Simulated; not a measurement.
# TaSe2PbBeCu, r2SCAN: a self-consistent calculation at fixed positions

Program: an electronic-structure code (development build), plane waves with its own PAW datasets. The cell is a stack of two films. It was generated, and needn't be a real material.

## Input

Lengths are in Å, energies in eV and positions fractional. Keys for the starting density, mixing and convergence are left out.

```yaml
crystal:
  lattice:
    - [3.179265, 0.077201, -0.010083]
    - [-0.819494, 2.820967, 0.031866]
    - [-0.045784, 0.142563, 14.48759]
  atoms:
    - { symbol: Ta, position: [0.983891, 0.092123, 0.273231] }
    - { symbol: Se, position: [0.683837, 0.446373, 0.110003] }
    - { symbol: Se, position: [0.644991, 0.418638, 0.413491] }
    - { symbol: Pb, position: [0.635322, 0.43025, 0.662885] }
    - { symbol: Be, position: [0.212687, 0.150922, 0.836705] }
    - { symbol: Cu, position: [0.653695, 0.593898, 0.920602] }
kpoints:
  mp_grid: { grid: [6, 6, 2], shift: [0.0, 0.5, 0.5] }
magnetization:
  spin_polarized: false
scf:
  occupations: { method: fermi_dirac }
  lower_state_search: "off"
hamiltonian:
  pseudopotentials: { kind: paw }
  xc: r2scan
basis:
  ecutwfc: 500
```

## Result

- Free energy: -39544.1270 eV per cell, -6590.6878 eV per atom (its zero depends on the PAW datasets)
- Energy extrapolated to zero smearing: -39544.0878 eV per cell
- Valence electrons: 80
- k-points at the start of the run: 36
- Spin: not polarised

Electrons near each atom are the smooth valence density's integral over a sphere (radii in Å: Ta 1.40, Se 1.40, Pb 1.40, Be 1.31, Cu 1.40). The spheres may overlap, only waves up to 11 Å⁻¹ are summed, and the values aren't ionic charges.

| Atom | Electrons |
|---|---|
| Ta 1 | 10.97 |
| Se 2 | 14.85 |
| Se 3 | 15.02 |
| Pb 4 | 12.06 |
| Be 5 | 1.62 |
| Cu 6 | 18.35 |

Long-wave Fourier components of the smooth valence density, as its integral over the cell times exp(-iG·r), in electrons:

| h k l | d, Å | Re | Im |
|---|---|---|---|
| 0 0 1 | 14.485 | 7.23 | -8.38 |
| 0 0 2 | 7.243 | 2.21 | 7.50 |
| 0 0 3 | 4.828 | 9.05 | 1.16 |
| 0 0 4 | 3.621 | -23.7 | 22.0 |
| 1 0 0 | 3.075 | -17.9 | 36.7 |
| 1 0 -1 | 3.008 | -4.50 | 15.8 |
| 1 0 1 | 3.007 | -2.06 | -0.85 |
| 0 0 5 | 2.897 | -18.9 | -4.22 |
| 0 1 0 | 2.840 | -32.0 | -7.34 |
| 1 0 -2 | 2.831 | -8.80 | 11.5 |
| 1 0 2 | 2.829 | -14.6 | 6.62 |
| 0 1 1 | 2.797 | -16.4 | 5.64 |
| 0 1 -1 | 2.776 | 1.54 | 15.0 |
| 0 1 2 | 2.662 | -20.4 | 4.11 |

This state isn't known to be the ground state.
